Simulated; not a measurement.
# Se4Ge, PBE with spin-orbit coupling: a self-consistent calculation at fixed positions

Program: an electronic-structure code (development build), plane waves with its own PAW datasets. The cell is a known structure type with other elements put in, at an estimated volume. It was generated, and needn't be a real material.

## Input

Lengths are in Å, energies in eV and positions fractional. Keys for the starting density, mixing and convergence are left out.

```yaml
crystal:
  lattice:
    - [-3.424153, 3.424153, 3.424153]
    - [3.424153, -3.424153, 3.424153]
    - [3.424153, 3.424153, -3.424153]
  atoms:
    - { symbol: Se, position: [0.3496, 0.3496, 0.3496] }
    - { symbol: Se, position: [0.6504, 0.0, 0.0] }
    - { symbol: Se, position: [0.0, 0.0, 0.6504] }
    - { symbol: Se, position: [0.0, 0.6504, 0.0] }
    - { symbol: Ge, position: [0.0, 0.0, 0.0] }
kpoints:
  mp_grid: { grid: [4, 4, 4], shift: [0.5, 0.5, 0.5] }
magnetization:
  noncollinear: true
  spin_orbit: true
scf:
  occupations: { method: gaussian, width: 0.065 }
hamiltonian:
  pseudopotentials: { kind: paw_fr }
  xc: pbe
basis:
  ecutwfc: 420
```

## Result

- Free energy: -26166.7953 eV per cell, -5233.3591 eV per atom (its zero depends on the PAW datasets)
- Energy extrapolated to zero smearing: -26166.7879 eV per cell
- Valence electrons: 78
- k-points at the start of the run: 6
- Spin: spinor wavefunctions, with every site's spin moment under 0.01 μB

Electrons near each atom are the smooth valence density's integral over a sphere (radii in Å: Se 1.40, Ge 1.40). The spheres may overlap, only waves up to 11 Å⁻¹ are summed, and the values aren't ionic charges.

| Atom | Electrons |
|---|---|
| Se 1 | 15.01 |
| Se 2 | 15.01 |
| Se 3 | 15.01 |
| Se 4 | 15.01 |
| Ge 5 | 14.54 |

Long-wave Fourier components of the smooth valence density, as its integral over the cell times exp(-iG·r), in electrons:

| h k l | d, Å | Re | Im |
|---|---|---|---|
| 0 0 1 | 4.843 | 22.9 | 0.00 |
| 0 1 0 | 4.843 | 22.9 | 0.00 |
| 0 1 -1 | 4.843 | 22.9 | 0.00 |
| 1 0 0 | 4.843 | 22.9 | 0.00 |
| 1 0 -1 | 4.843 | 22.9 | 0.00 |
| 1 -1 0 | 4.843 | 22.9 | 0.00 |
| 1 1 -1 | 3.424 | -17.0 | 0.00 |
| 1 -1 1 | 3.424 | -17.0 | 0.00 |
| 1 -1 -1 | 3.424 | -17.0 | 0.00 |
| 0 2 -1 | 2.796 | 4.28 | -26.6 |
| 1 1 0 | 2.796 | 4.28 | 26.6 |
| 1 1 -2 | 2.796 | 4.28 | 26.6 |
| 0 1 1 | 2.796 | 4.28 | 26.6 |
| 0 1 -2 | 2.796 | 4.28 | 26.6 |

This state isn't known to be the ground state.
